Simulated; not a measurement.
# Eu2Si2K2S7Se, RPBE: a self-consistent calculation at fixed positions

Program: an electronic-structure code (development build), plane waves with its own PAW datasets. The cell is a crystal's, with a point defect. It was generated, and needn't be a real material.

## Input

Lengths are in Å, energies in eV and positions fractional. Keys for the starting density, mixing and convergence are left out.

```yaml
crystal:
  lattice:
    - [6.24913, 0.067481, -0.04351]
    - [0.069119, 6.663041, -0.091257]
    - [-2.605883, -0.140604, 8.21324]
  atoms:
    - { symbol: Eu, position: [0.282755, 0.216014, 0.445618] }
    - { symbol: Eu, position: [0.719015, 0.729153, 0.550416] }
    - { symbol: Si, position: [0.719184, 0.192667, 0.339943] }
    - { symbol: Si, position: [0.310471, 0.671008, 0.678089] }
    - { symbol: K, position: [0.200563, 0.160601, 0.937084] }
    - { symbol: K, position: [0.772107, 0.707063, 0.063111] }
    - { symbol: S, position: [0.477998, 0.931923, 0.702438] }
    - { symbol: S, position: [0.510124, 0.453797, 0.297592] }
    - { symbol: Se, position: [0.517405, 0.466396, 0.726315] }
    - { symbol: S, position: [0.455895, 0.921224, 0.27608] }
    - { symbol: S, position: [0.927737, 0.17302, 0.172167] }
    - { symbol: S, position: [0.089221, 0.68145, 0.83292] }
    - { symbol: S, position: [0.086566, 0.617458, 0.422556] }
    - { symbol: S, position: [0.946625, 0.12523, 0.581636] }
kpoints:
  mp_grid: { grid: [3, 3, 3], shift: [0.0, 0.0, 0.0] }
magnetization:
  spin_polarized: false
scf:
  occupations: { method: gaussian, width: 0.0284 }
  lower_state_search: "off"
hamiltonian:
  pseudopotentials: { kind: paw }
  xc: rpbe
basis:
  ecutwfc: 420
```

## Result

- Free energy: -33731.2929 eV per cell, -2409.3781 eV per atom (its zero depends on the PAW datasets)
- Energy extrapolated to zero smearing: -33731.2929 eV per cell
- Valence electrons: 118
- k-points at the start of the run: 14
- Spin: not polarised

Electrons near each atom are the smooth valence density's integral over a sphere (radii in Å: Eu 1.40, Si 1.40, K 1.40, S 1.32, Se 1.40). The spheres may overlap, only waves up to 11 Å⁻¹ are summed, and the values aren't ionic charges.

| Atom | Electrons |
|---|---|
| Eu 1 | 14.77 |
| Eu 2 | 14.77 |
| Si 3 | 3.74 |
| Si 4 | 5.06 |
| K 5 | 7.83 |
| K 6 | 7.83 |
| S 7 | 5.62 |
| S 8 | 5.48 |
| Se 9 | 15.64 |
| S 10 | 5.34 |
| S 11 | 5.40 |
| S 12 | 5.41 |
| S 13 | 5.39 |
| S 14 | 5.42 |

Long-wave Fourier components of the smooth valence density, as its integral over the cell times exp(-iG·r), in electrons:

| h k l | d, Å | Re | Im |
|---|---|---|---|
| 0 0 1 | 8.193 | -28.0 | 9.45 |
| 0 1 0 | 6.660 | -7.16 | 1.01 |
| 1 0 0 | 5.943 | -15.1 | -1.15 |
| 1 0 -1 | 5.723 | 9.72 | 9.70 |
| 0 1 -1 | 5.238 | 12.5 | 11.8 |
| 0 1 1 | 5.100 | -7.43 | -9.86 |
| 1 1 0 | 4.460 | -14.1 | -7.67 |
| 1 -1 0 | 4.409 | 35.6 | -5.18 |
| 1 1 -1 | 4.407 | 10.1 | -13.0 |
| 1 -1 -1 | 4.277 | -12.7 | -11.0 |
| 1 0 1 | 4.230 | 10.2 | -8.37 |
| 0 0 2 | 4.096 | 3.32 | -1.80 |
| 1 0 -2 | 3.998 | -5.27 | -2.59 |
| 1 -1 1 | 3.580 | -7.32 | 7.16 |

This state isn't known to be the ground state.
